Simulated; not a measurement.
# Mg2Mo2N4, PBE0: a self-consistent calculation at fixed positions

Program: an electronic-structure code (development build), plane waves with its own PAW datasets. The cell is strained, with displaced atoms. It was generated, and needn't be a real material.

## Input

Lengths are in Å, energies in eV and positions fractional. Keys for the starting density, mixing and convergence are left out.

```yaml
crystal:
  lattice:
    - [2.897129, -0.032143, -0.010523]
    - [-1.476396, 2.55485, 0.021163]
    - [-0.038142, 0.066551, 10.5862]
  atoms:
    - { symbol: Mg, position: [0.022095, 0.00589, 0.000741] }
    - { symbol: Mg, position: [0.993198, 0.000647, 0.501612] }
    - { symbol: Mo, position: [0.321609, 0.65931, 0.751604] }
    - { symbol: Mo, position: [0.657728, 0.329998, 0.250348] }
    - { symbol: "N", position: [0.341565, 0.672517, 0.141715] }
    - { symbol: "N", position: [0.672483, 0.331959, 0.636786] }
    - { symbol: "N", position: [0.331177, 0.676754, 0.360236] }
    - { symbol: "N", position: [0.668349, 0.334151, 0.864463] }
kpoints:
  mp_grid: { grid: [5, 5, 1], shift: [0, 0, 0] }
magnetization:
  spin_polarized: false
scf:
  occupations: { method: fermi_dirac }
hamiltonian:
  pseudopotentials: { kind: paw }
  xc: pbe0
basis:
  ecutwfc: 420
```

## Result

The hybrid ran on the mesh above. Its free energy and density were then corrected to a 7×7×2 mesh, by adding the change that a PBE run showed between the two meshes.

- Free energy: -15305.7986 eV per cell, -1913.2248 eV per atom (its zero depends on the PAW datasets)
- Valence electrons: 68
- k-points at the start of the run: 13
- Spin: not polarised

Electrons near each atom are the smooth valence density's integral over a sphere (radii in Å: Mg 1.40, Mo 1.40, N 1.02). The spheres may overlap, only waves up to 11 Å⁻¹ are summed, and the values aren't ionic charges.

| Atom | Electrons |
|---|---|
| Mg 1 | 9.47 |
| Mg 2 | 9.47 |
| Mo 3 | 13.44 |
| Mo 4 | 13.59 |
| N 5 | 5.16 |
| N 6 | 5.12 |
| N 7 | 5.15 |
| N 8 | 5.13 |

Long-wave Fourier components of the smooth valence density, as the integral over the cell of the density times exp(-iG·r), in electrons:

| h k l | d, Å | Re | Im |
|---|---|---|---|
| 0 0 1 | 10.585 | 0.09 | -0.14 |
| 0 0 2 | 5.293 | -8.16 | 0.05 |
| 0 0 3 | 3.529 | -0.22 | 0.69 |
| 0 0 4 | 2.646 | 14.9 | -0.49 |
| 1 -1 0 | 2.540 | 0.64 | -0.59 |
| 0 1 0 | 2.538 | 1.06 | -0.35 |
| 1 0 0 | 2.492 | 1.16 | -0.88 |
| 1 -1 -1 | 2.477 | 3.26 | -0.69 |
| 0 1 1 | 2.475 | -2.84 | -0.64 |
| 1 -1 1 | 2.463 | -2.92 | -1.10 |
| 0 1 -1 | 2.461 | 2.63 | 0.23 |
| 1 0 1 | 2.426 | 2.64 | -0.23 |
| 1 0 -1 | 2.426 | -3.07 | -2.09 |
| 1 -1 -2 | 2.301 | 18.6 | -0.04 |

This state isn't known to be the ground state.
